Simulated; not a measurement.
# Te4In4Br4, a composed functional: a self-consistent calculation at fixed positions

Program: an electronic-structure code (development build), plane waves with its own PAW datasets. The cell is a slab in vacuum. It was generated, and needn't be a real material.

## Input

Lengths are in Å, energies in eV and positions fractional. Keys for the starting density, mixing and convergence are left out.

```yaml
crystal:
  lattice:
    - [7.265014, 0.0, 0.0]
    - [0.027855, 7.837675, 0.0]
    - [0.0, 0.0, 17.877047]
  atoms:
    - { symbol: Te, position: [0.882384, 0.13055, 0.080834] }
    - { symbol: Te, position: [0.165989, 0.657627, 0.336485] }
    - { symbol: Te, position: [0.389754, 0.881776, 0.1183] }
    - { symbol: Te, position: [0.662776, 0.401506, 0.279471] }
    - { symbol: In, position: [0.33505, 0.347239, 0.366953] }
    - { symbol: In, position: [0.711984, 0.815549, 0.04906] }
    - { symbol: In, position: [0.480362, 0.734913, 0.259321] }
    - { symbol: In, position: [0.572075, 0.222666, 0.145928] }
    - { symbol: Br, position: [0.125746, 0.123891, 0.274049] }
    - { symbol: Br, position: [0.903028, 0.617499, 0.148703] }
    - { symbol: Br, position: [0.692733, 0.932124, 0.35126] }
    - { symbol: Br, position: [0.374689, 0.382865, 0.071475] }
kpoints:
  mp_grid: { grid: [3, 3, 1], shift: [0.0, 0.0, 0.0] }
magnetization:
  spin_polarized: false
scf:
  occupations: { method: fermi_dirac, width: 0.025 }
  lower_state_search: "off"
hamiltonian:
  pseudopotentials: { kind: paw }
  xc: { exchange: rpw86, correlation: pbe }
basis:
  ecutwfc: 420
```

## Result

- Free energy: -61984.4824 eV per cell, -5165.3735 eV per atom (its zero depends on the PAW datasets)
- Energy extrapolated to zero smearing: -61984.4820 eV per cell
- Valence electrons: 144
- k-points at the start of the run: 5
- Spin: not polarised

Electrons near each atom are the smooth valence density's integral over a sphere (radii in Å: Te 1.40, In 1.40, Br 1.40). The spheres may overlap, only waves up to 11 Å⁻¹ are summed, and the values aren't ionic charges.

| Atom | Electrons |
|---|---|
| Te 1 | 14.08 |
| Te 2 | 14.04 |
| Te 3 | 14.08 |
| Te 4 | 14.03 |
| In 5 | 11.30 |
| In 6 | 11.37 |
| In 7 | 11.38 |
| In 8 | 11.59 |
| Br 9 | 5.94 |
| Br 10 | 5.97 |
| Br 11 | 5.98 |
| Br 12 | 6.16 |

Long-wave Fourier components of the smooth valence density, as the integral over the cell of the density times exp(-iG·r), in electrons:

| h k l | d, Å | Re | Im |
|---|---|---|---|
| 0 0 1 | 17.877 | 30.0 | -104 |
| 0 0 2 | 8.938 | -24.1 | -17.2 |
| 0 1 0 | 7.838 | 0.67 | 2.40 |
| 1 0 0 | 7.265 | -28.0 | 5.80 |
| 0 1 1 | 7.178 | 23.4 | 5.75 |
| 0 1 -1 | 7.178 | 20.2 | -6.46 |
| 1 0 1 | 6.730 | -5.85 | 44.4 |
| 1 0 -1 | 6.730 | -5.43 | -1.83 |
| 0 0 3 | 5.959 | 24.1 | -26.5 |
| 0 1 2 | 5.893 | 13.7 | -27.5 |
| 0 1 -2 | 5.893 | 21.5 | 24.1 |
| 1 0 2 | 5.638 | 33.8 | 14.7 |
| 1 0 -2 | 5.638 | -8.95 | -0.18 |
| 1 1 0 | 5.338 | 11.2 | 8.30 |

This state isn't known to be the ground state.
